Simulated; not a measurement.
# Pb2Sb2O4Br2, a composed functional: a self-consistent calculation at fixed positions

Program: an electronic-structure code (development build), plane waves with its own PAW datasets. The cell is a known structure type with other elements put in, then strained and with its atoms displaced. It was generated, and needn't be a real material.

## Input

Lengths are in Å, energies in eV and positions fractional. Keys for the starting density, mixing and convergence are left out.

```yaml
crystal:
  lattice:
    - [5.957663, 0.049863, 0.050481]
    - [2.924345, -5.938123, 0.165295]
    - [-0.049085, 0.124625, -5.36651]
  atoms:
    - { symbol: Pb, position: [0.410815, 0.220003, 0.76975] }
    - { symbol: Pb, position: [0.632951, 0.777781, 0.244227] }
    - { symbol: Sb, position: [0.036522, 0.865191, 0.766752] }
    - { symbol: Sb, position: [0.888874, 0.164186, 0.215683] }
    - { symbol: O, position: [0.202193, 0.005059, 0.982371] }
    - { symbol: O, position: [0.809057, 0.997443, 0.532021] }
    - { symbol: O, position: [0.783581, 0.980696, 0.029416] }
    - { symbol: O, position: [0.211092, 0.000136, 0.512013] }
    - { symbol: Br, position: [0.762677, 0.476539, 0.740282] }
    - { symbol: Br, position: [0.249233, 0.494915, 0.238607] }
kpoints:
  mp_grid: { grid: [4, 3, 4], shift: [0.5, 0.0, 0.5] }
magnetization:
  spin_polarized: false
scf:
  occupations: { method: fermi_dirac, width: 0.0178 }
  lower_state_search: "off"
hamiltonian:
  pseudopotentials: { kind: paw }
  xc: { exchange: r2scan, correlation: pbesol }
basis:
  ecutwfc: 500
```

## Result

- Free energy: -44765.7433 eV per cell, -4476.5743 eV per atom (its zero depends on the PAW datasets)
- Energy extrapolated to zero smearing: -44765.7433 eV per cell
- Valence electrons: 96
- k-points at the start of the run: 24
- Spin: not polarised

Electrons near each atom are the smooth valence density's integral over a sphere (radii in Å: Pb 1.40, Sb 1.40, O 0.95, Br 1.40). The spheres may overlap, only waves up to 11 Å⁻¹ are summed, and the values aren't ionic charges.

| Atom | Electrons |
|---|---|
| Pb 1 | 11.80 |
| Pb 2 | 11.79 |
| Sb 3 | 13.97 |
| Sb 4 | 13.37 |
| O 5 | 5.79 |
| O 6 | 5.90 |
| O 7 | 5.99 |
| O 8 | 5.64 |
| Br 9 | 6.15 |
| Br 10 | 6.14 |

Long-wave Fourier components of the smooth valence density, as its integral over the cell times exp(-iG·r), in electrons:

| h k l | d, Å | Re | Im |
|---|---|---|---|
| 0 1 0 | 5.957 | 30.0 | -1.71 |
| 1 0 0 | 5.367 | 11.1 | 6.97 |
| 0 0 1 | 5.362 | 5.52 | 1.37 |
| 1 1 0 | 5.289 | 10.0 | 5.11 |
| 0 1 -1 | 4.082 | -0.22 | -4.42 |
| 0 1 1 | 3.895 | 3.87 | 1.36 |
| 1 1 -1 | 3.837 | 12.6 | 0.16 |
| 1 0 1 | 3.802 | 14.3 | 2.12 |
| 1 0 -1 | 3.784 | -12.1 | -0.91 |
| 1 1 1 | 3.698 | -11.0 | 2.75 |
| 1 -1 0 | 3.332 | 16.2 | -0.50 |
| 1 2 0 | 3.277 | 13.7 | -0.93 |
| 0 2 0 | 2.979 | 4.11 | 2.73 |
| 2 1 0 | 2.978 | 20.7 | 2.41 |

This state isn't known to be the ground state.
